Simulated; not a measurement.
# Si4N4P2, ωPBEh: a self-consistent calculation at fixed positions

Program: an electronic-structure code (development build), plane waves with its own PAW datasets. The cell is a known structure type with other elements put in, at an estimated volume. It was generated, and needn't be a real material.

## Input

Lengths are in Å, energies in eV and positions fractional. Keys for the starting density, mixing and convergence are left out.

```yaml
crystal:
  lattice:
    - [4.814643, 2.973657, 0.0]
    - [4.814643, -2.973657, 0.0]
    - [0.0, 0.0, -5.252641]
  atoms:
    - { symbol: Si, position: [0.3276, 0.0264, 0.7163] }
    - { symbol: Si, position: [0.6724, 0.9736, 0.2163] }
    - { symbol: Si, position: [0.9736, 0.6724, 0.7163] }
    - { symbol: Si, position: [0.0264, 0.3276, 0.2163] }
    - { symbol: "N", position: [0.3431, 0.0967, 0.3726] }
    - { symbol: "N", position: [0.6569, 0.9033, 0.8726] }
    - { symbol: "N", position: [0.9033, 0.6569, 0.3726] }
    - { symbol: "N", position: [0.0967, 0.3431, 0.8726] }
    - { symbol: P, position: [0.2073, 0.7927, 0.7642] }
    - { symbol: P, position: [0.7927, 0.2073, 0.2642] }
kpoints:
  mp_grid: { grid: [2, 2, 2], shift: [0, 0, 0] }
magnetization:
  spin_polarized: false
scf:
  occupations: { method: fermi_dirac, width: 0.0146 }
hamiltonian:
  pseudopotentials: { kind: paw }
  xc: wpbeh
basis:
  ecutwfc: 420
```

## Result

The hybrid ran on the mesh above. Its free energy and density were then corrected to a 4×4×4 mesh, by adding the change that a PBE run showed between the two meshes.

- Free energy: -5589.4789 eV per cell, -558.9479 eV per atom (its zero depends on the PAW datasets)
- Valence electrons: 46
- k-points at the start of the run: 6
- Spin: not polarised

Electrons near each atom are the smooth valence density's integral over a sphere (radii in Å: Si 1.40, N 1.02, P 1.39). The spheres may overlap, only waves up to 11 Å⁻¹ are summed, and the values aren't ionic charges.

| Atom | Electrons |
|---|---|
| Si 1 | 4.94 |
| Si 2 | 4.94 |
| Si 3 | 4.94 |
| Si 4 | 4.94 |
| N 5 | 5.04 |
| N 6 | 5.04 |
| N 7 | 5.04 |
| N 8 | 5.04 |
| P 9 | 5.52 |
| P 10 | 5.52 |

Long-wave Fourier components of the smooth valence density, as its integral over the cell times exp(-iG·r), in electrons:

| h k l | d, Å | Re | Im |
|---|---|---|---|
| 0 1 0 | 5.060 | 6.82 | 0.00 |
| 1 0 0 | 5.060 | 6.82 | 0.00 |
| 1 1 0 | 4.815 | -14.6 | 0.00 |
| 0 1 1 | 3.644 | -5.67 | -1.53 |
| 0 1 -1 | 3.644 | 5.67 | -1.53 |
| 1 0 1 | 3.644 | 5.67 | 1.53 |
| 1 0 -1 | 3.644 | -5.67 | 1.53 |
| 1 -1 0 | 2.974 | -4.19 | 0.00 |
| 1 2 0 | 2.825 | -5.85 | 0.00 |
| 2 1 0 | 2.825 | -5.85 | 0.00 |
| 0 0 2 | 2.626 | -5.62 | 11.9 |
| 1 -1 1 | 2.588 | -4.89 | 8.89 |
| 1 -1 -1 | 2.588 | 4.89 | 8.89 |
| 0 2 0 | 2.530 | -2.07 | 0.00 |

This state isn't known to be the ground state.
